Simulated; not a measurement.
# Ga4Ni2Y2, a composed functional: a self-consistent calculation at fixed positions

Program: an electronic-structure code (development build), plane waves with its own PAW datasets. The cell is strained, with displaced atoms. It was generated, and needn't be a real material.

## Input

Lengths are in Å, energies in eV and positions fractional. Keys for the starting density, mixing and convergence are left out.

```yaml
crystal:
  lattice:
    - [4.219271, 0.003966, 0.024568]
    - [2.104811, -5.148263, -0.036055]
    - [-0.039371, -0.063683, -6.725183]
  atoms:
    - { symbol: Ga, position: [0.332722, 0.317245, 0.96716] }
    - { symbol: Ga, position: [0.592857, 0.705046, 0.437741] }
    - { symbol: Ga, position: [0.646132, 0.67523, 0.060578] }
    - { symbol: Ga, position: [0.377372, 0.29587, 0.571688] }
    - { symbol: Ni, position: [0.772647, 0.414108, 0.767017], spin: 2.0 }
    - { symbol: Ni, position: [0.171974, 0.588684, 0.224759], spin: 2.0 }
    - { symbol: "Y", position: [0.023486, 0.868124, 0.717272] }
    - { symbol: "Y", position: [0.997233, 0.112951, 0.229004] }
kpoints:
  mp_grid: { grid: [5, 4, 3], shift: [0.0, 0.5, 0.5] }
magnetization:
  spin_polarized: true
scf:
  occupations: { method: fermi_dirac, width: 0.0158 }
hamiltonian:
  pseudopotentials: { kind: paw }
  xc: { exchange: { rpbe: 0.79, pbe: 0.21 }, correlation: pbe }
basis:
  ecutwfc: 420
```

## Result

- Free energy: -34549.1508 eV per cell, -4318.6438 eV per atom (its zero depends on the PAW datasets)
- Energy extrapolated to zero smearing: -34549.1488 eV per cell
- Valence electrons: 110
- k-points at the start of the run: 30
- Spin: collinear, with every site's spin moment under 0.01 μB

Electrons near each atom are the smooth valence density's integral over a sphere (radii in Å: Ga 1.40, Ni 1.38, Y 1.40). The spheres may overlap, only waves up to 11 Å⁻¹ are summed, and the values aren't ionic charges.

| Atom | Electrons |
|---|---|
| Ga 1 | 12.28 |
| Ga 2 | 12.16 |
| Ga 3 | 12.27 |
| Ga 4 | 12.06 |
| Ni 5 | 17.78 |
| Ni 6 | 17.89 |
| Y 7 | 8.86 |
| Y 8 | 8.89 |

Long-wave Fourier components of the smooth valence density, as its integral over the cell times exp(-iG·r), in electrons:

| h k l | d, Å | Re | Im |
|---|---|---|---|
| 0 0 1 | 6.724 | 4.81 | -1.34 |
| 0 1 0 | 5.150 | -32.1 | 0.73 |
| 0 1 1 | 4.126 | 12.9 | -2.40 |
| 0 1 -1 | 4.052 | -26.8 | -2.01 |
| 1 0 0 | 3.906 | -4.61 | -1.53 |
| 1 1 0 | 3.902 | -1.03 | -0.60 |
| 1 0 -1 | 3.404 | 20.8 | 3.34 |
| 1 1 -1 | 3.380 | -10.3 | -4.17 |
| 1 1 1 | 3.369 | 5.57 | 4.11 |
| 0 0 2 | 3.362 | -10.2 | -8.96 |
| 1 0 1 | 3.352 | -11.8 | -3.82 |
| 0 1 2 | 2.840 | 6.04 | -0.78 |
| 0 1 -2 | 2.791 | 5.49 | -1.53 |
| 1 -1 0 | 2.665 | 17.3 | -2.21 |

This state isn't known to be the ground state.
